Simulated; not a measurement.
# RhPdYSi2, r2SCAN +U: a self-consistent calculation at fixed positions

Program: an electronic-structure code (development build), plane waves with its own PAW datasets. The cell is a crystal's, with a point defect. It was generated, and needn't be a real material.

## Input

Lengths are in Å, energies in eV and positions fractional. Keys for the starting density, mixing and convergence are left out.

```yaml
crystal:
  lattice:
    - [0.014285, 4.072854, 0.027456]
    - [4.18667, 0.014285, 0.012965]
    - [2.084524, 2.009788, -4.987561]
  atoms:
    - { symbol: Rh, position: [0.735602, 0.276553, 0.499533] }
    - { symbol: Pd, position: [0.262652, 0.761349, 0.480331] }
    - { symbol: "Y", position: [0.001682, 0.048774, 0.940129] }
    - { symbol: Si, position: [0.411936, 0.373513, 0.23772] }
    - { symbol: Si, position: [0.623532, 0.621099, 0.730026] }
kpoints:
  mp_grid: { grid: [5, 5, 4], shift: [0.0, 0.5, 0.0] }
magnetization:
  spin_polarized: false
scf:
  occupations: { method: cold, width: 0.0104 }
  lower_state_search: "off"
hamiltonian:
  pseudopotentials: { kind: paw }
  xc: r2scan
  hubbard:
    projectors: all-electron-ortho-atomic
    sites:
      - { species: Pd, l: d, u_eff: 3.74 }
      - { species: Rh, l: d, u_eff: 0.73 }
basis:
  ecutwfc: 500
```

## Result

- Free energy: -18541.7740 eV per cell, -3708.3548 eV per atom (its zero depends on the PAW datasets)
- Energy extrapolated to zero smearing: -18541.7740 eV per cell
- Valence electrons: 54
- k-points at the start of the run: 51
- Spin: not polarised

Electrons near each atom are the smooth valence density's integral over a sphere (radii in Å: Rh 1.40, Pd 1.40, Y 1.40, Si 1.40). The spheres may overlap, only waves up to 11 Å⁻¹ are summed, and the values aren't ionic charges.

| Atom | Electrons |
|---|---|
| Rh 1 | 16.66 |
| Pd 2 | 17.76 |
| Y 3 | 8.80 |
| Si 4 | 3.72 |
| Si 5 | 3.89 |

Eigenvalues of the Hubbard occupation matrices (for one spin):

- Rh 1 4d: 0.79 0.85 0.86 0.87 0.87
- Pd 2 4d: 0.93 0.94 0.94 0.94 0.95

Long-wave Fourier components of the smooth valence density, as its integral over the cell times exp(-iG·r), in electrons:

| h k l | d, Å | Re | Im |
|---|---|---|---|
| 0 0 1 | 5.007 | -22.1 | 1.04 |
| 0 1 0 | 3.871 | 2.55 | -0.97 |
| 0 1 1 | 3.854 | 6.96 | -0.98 |
| 1 0 0 | 3.790 | 1.48 | -0.71 |
| 1 0 1 | 3.755 | 4.54 | 3.38 |
| 1 1 1 | 2.929 | -15.1 | 1.41 |
| 1 -1 0 | 2.909 | -14.9 | -1.43 |
| 0 1 -1 | 2.618 | 3.87 | -3.72 |
| 0 1 2 | 2.602 | 1.49 | 3.00 |
| 1 0 -1 | 2.599 | 7.69 | -1.02 |
| 1 0 2 | 2.565 | 4.88 | 2.12 |
| 1 1 0 | 2.544 | 23.2 | -3.55 |
| 1 -1 -1 | 2.521 | 22.9 | 0.64 |
| 1 1 2 | 2.513 | 22.4 | 2.03 |

This state isn't known to be the ground state.
